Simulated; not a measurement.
# Pt16Ge16, r2SCAN: a self-consistent calculation at fixed positions

Program: an electronic-structure code (development build), plane waves with its own PAW datasets. The cell is strained, with displaced atoms. It was generated, and needn't be a real material.

## Input

Lengths are in Å, energies in eV and positions fractional. Keys for the starting density, mixing and convergence are left out.

```yaml
crystal:
  lattice:
    - [5.811838, -0.127984, -6.232695]
    - [0.018958, 7.357035, 0.173362]
    - [5.725234, 0.15731, 6.151286]
  atoms:
    - { symbol: Pt, position: [0.389093, 0.141725, 0.601465] }
    - { symbol: Pt, position: [0.394096, 0.651455, 0.58336] }
    - { symbol: Pt, position: [0.889635, 0.102884, 0.126117] }
    - { symbol: Pt, position: [0.909666, 0.662179, 0.073701] }
    - { symbol: Pt, position: [0.418855, 0.379699, 0.094042] }
    - { symbol: Pt, position: [0.381606, 0.887753, 0.104971] }
    - { symbol: Pt, position: [0.915573, 0.377879, 0.574279] }
    - { symbol: Pt, position: [0.918329, 0.868537, 0.601007] }
    - { symbol: Pt, position: [0.107578, 0.11231, 0.406333] }
    - { symbol: Pt, position: [0.098558, 0.597185, 0.430222] }
    - { symbol: Pt, position: [0.60259, 0.140846, 0.910638] }
    - { symbol: Pt, position: [0.612482, 0.599663, 0.907358] }
    - { symbol: Pt, position: [0.084237, 0.382031, 0.882879] }
    - { symbol: Pt, position: [0.087561, 0.858359, 0.89585] }
    - { symbol: Pt, position: [0.597204, 0.375011, 0.425241] }
    - { symbol: Pt, position: [0.59771, 0.868245, 0.395058] }
    - { symbol: Ge, position: [0.292946, 0.175788, 0.907935] }
    - { symbol: Ge, position: [0.276043, 0.629231, 0.857315] }
    - { symbol: Ge, position: [0.805933, 0.090841, 0.405906] }
    - { symbol: Ge, position: [0.813114, 0.616075, 0.407162] }
    - { symbol: Ge, position: [0.097998, 0.382546, 0.19436] }
    - { symbol: Ge, position: [0.134491, 0.911314, 0.18432] }
    - { symbol: Ge, position: [0.606138, 0.369563, 0.711116] }
    - { symbol: Ge, position: [0.593453, 0.901147, 0.699008] }
    - { symbol: Ge, position: [0.376798, 0.14378, 0.280994] }
    - { symbol: Ge, position: [0.366053, 0.677339, 0.294474] }
    - { symbol: Ge, position: [0.883339, 0.1516, 0.814251] }
    - { symbol: Ge, position: [0.907922, 0.64291, 0.819447] }
    - { symbol: Ge, position: [0.20741, 0.361229, 0.618005] }
    - { symbol: Ge, position: [0.20292, 0.879183, 0.611066] }
    - { symbol: Ge, position: [0.716693, 0.338403, 0.112016] }
    - { symbol: Ge, position: [0.709866, 0.869365, 0.101603] }
kpoints:
  mp_grid: { grid: [2, 3, 2], shift: [0.5, 0.0, 0.0] }
magnetization:
  spin_polarized: false
scf:
  occupations: { method: gaussian, width: 0.067 }
  lower_state_search: "off"
hamiltonian:
  pseudopotentials: { kind: paw }
  xc: r2scan
basis:
  ecutwfc: 500
```

## Result

- Free energy: -269441.0202 eV per cell, -8420.0319 eV per atom (its zero depends on the PAW datasets)
- Energy extrapolated to zero smearing: -269441.0083 eV per cell
- Valence electrons: 512
- k-points at the start of the run: 6
- Spin: not polarised

Electrons near each atom are the smooth valence density's integral over a sphere (radii in Å: Pt 1.40, Ge 1.40). The spheres may overlap, only waves up to 11 Å⁻¹ are summed, and the values aren't ionic charges.

| Atom | Electrons |
|---|---|
| Pt 1 | 17.30 |
| Pt 2 | 17.24 |
| Pt 3 | 17.44 |
| Pt 4 | 17.39 |
| Pt 5 | 17.18 |
| Pt 6 | 17.40 |
| Pt 7 | 17.28 |
| Pt 8 | 17.23 |
| Pt 9 | 17.30 |
| Pt 10 | 17.29 |
| Pt 11 | 17.34 |
| Pt 12 | 17.08 |
| Pt 13 | 17.43 |
| Pt 14 | 17.43 |
| Pt 15 | 17.04 |
| Pt 16 | 17.19 |
| Ge 17 | 13.23 |
| Ge 18 | 13.20 |
| Ge 19 | 13.30 |
| Ge 20 | 13.26 |
| Ge 21 | 12.94 |
| Ge 22 | 13.49 |
| Ge 23 | 13.35 |
| Ge 24 | 12.97 |
| Ge 25 | 13.29 |
| Ge 26 | 13.50 |
| Ge 27 | 13.09 |
| Ge 28 | 13.95 |
| Ge 29 | 13.50 |
| Ge 30 | 13.42 |
| Ge 31 | 13.28 |
| Ge 32 | 13.36 |

Long-wave Fourier components of the smooth valence density, as its integral over the cell times exp(-iG·r), in electrons:

| h k l | d, Å | Re | Im |
|---|---|---|---|
| 1 0 0 | 8.498 | 11.0 | -7.24 |
| 0 0 1 | 8.378 | -0.85 | 5.30 |
| 0 1 0 | 7.351 | 5.00 | -3.18 |
| 1 0 -1 | 6.186 | -1.88 | 4.09 |
| 1 0 1 | 5.768 | 2.19 | 12.8 |
| 1 -1 0 | 5.638 | -6.38 | -9.58 |
| 0 1 1 | 5.626 | 2.62 | -19.3 |
| 1 1 0 | 5.484 | 0.18 | 10.0 |
| 0 1 -1 | 5.431 | 0.93 | 13.8 |
| 1 -1 -1 | 4.846 | -2.59 | -8.61 |
| 1 1 -1 | 4.628 | 15.1 | 14.1 |
| 1 1 1 | 4.550 | -10.6 | 10.1 |
| 1 -1 1 | 4.526 | 10.2 | -14.7 |
| 2 0 0 | 4.249 | 10.1 | 2.18 |

This state isn't known to be the ground state.
